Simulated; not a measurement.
# Tl2Pb2F8, r2SCAN: a self-consistent calculation at fixed positions

Program: an electronic-structure code (development build), plane waves with its own PAW datasets. The cell is a known structure type with other elements put in, at an estimated volume. It was generated, and needn't be a real material.

## Input

Lengths are in Å, energies in eV and positions fractional. Keys for the starting density, mixing and convergence are left out.

```yaml
crystal:
  lattice:
    - [0.0, 5.486762, 0.0]
    - [5.486762, 0.0, 0.0]
    - [2.743381, 2.743381, -6.833109]
  atoms:
    - { symbol: Tl, position: [0.75, 0.25, 0.5] }
    - { symbol: Tl, position: [0.25, 0.75, 0.5] }
    - { symbol: Pb, position: [0.0, 0.0, 0.0] }
    - { symbol: Pb, position: [0.5, 0.5, 0.0] }
    - { symbol: F, position: [0.2237, 0.2763, 0.0] }
    - { symbol: F, position: [0.2763, 0.7763, 0.0] }
    - { symbol: F, position: [0.7763, 0.7237, 0.0] }
    - { symbol: F, position: [0.7237, 0.2237, 0.0] }
    - { symbol: F, position: [0.1371, 0.1371, 0.7258] }
    - { symbol: F, position: [0.3629, 0.3629, 0.2742] }
    - { symbol: F, position: [0.8629, 0.8629, 0.2742] }
    - { symbol: F, position: [0.6371, 0.6371, 0.7258] }
kpoints:
  mp_grid: { grid: [4, 4, 3], shift: [0.5, 0.5, 0.0] }
magnetization:
  spin_polarized: false
scf:
  occupations: { method: gaussian, width: 0.1292 }
  lower_state_search: "off"
hamiltonian:
  pseudopotentials: { kind: paw }
  xc: r2scan
basis:
  ecutwfc: 500
```

## Result

- Free energy: -53229.5269 eV per cell, -4435.7939 eV per atom (its zero depends on the PAW datasets)
- Energy extrapolated to zero smearing: -53229.5158 eV per cell
- Valence electrons: 110
- k-points at the start of the run: 16
- Spin: not polarised

Electrons near each atom are the smooth valence density's integral over a sphere (radii in Å: Tl 1.40, Pb 1.40, F 0.96). The spheres may overlap, only waves up to 11 Å⁻¹ are summed, and the values aren't ionic charges.

| Atom | Electrons |
|---|---|
| Tl 1 | 11.12 |
| Tl 2 | 11.12 |
| Pb 3 | 13.32 |
| Pb 4 | 13.32 |
| F 5 | 6.91 |
| F 6 | 6.91 |
| F 7 | 6.91 |
| F 8 | 6.91 |
| F 9 | 6.81 |
| F 10 | 6.81 |
| F 11 | 6.81 |
| F 12 | 6.81 |

Long-wave Fourier components of the smooth valence density, as its integral over the cell times exp(-iG·r), in electrons:

| h k l | d, Å | Re | Im |
|---|---|---|---|
| 0 0 1 | 6.833 | 24.1 | 0.00 |
| 1 1 1 | 3.880 | 25.0 | 0.00 |
| 1 -1 0 | 3.880 | 25.0 | 0.00 |
| 0 0 2 | 3.417 | 33.3 | 0.00 |
| 1 1 0 | 3.374 | 27.8 | 0.00 |
| 1 1 2 | 3.374 | 27.8 | 0.00 |
| 1 -1 1 | 3.374 | 27.8 | 0.00 |
| 1 -1 -1 | 3.374 | 27.8 | 0.00 |
| 0 2 1 | 2.743 | 27.3 | 0.00 |
| 2 0 1 | 2.743 | 27.3 | 0.00 |
| 1 1 3 | 2.564 | -18.6 | 0.00 |
| 1 1 -1 | 2.564 | -18.6 | 0.00 |
| 1 -1 2 | 2.564 | -18.6 | 0.00 |
| 1 -1 -2 | 2.564 | -18.6 | 0.00 |

This state isn't known to be the ground state.
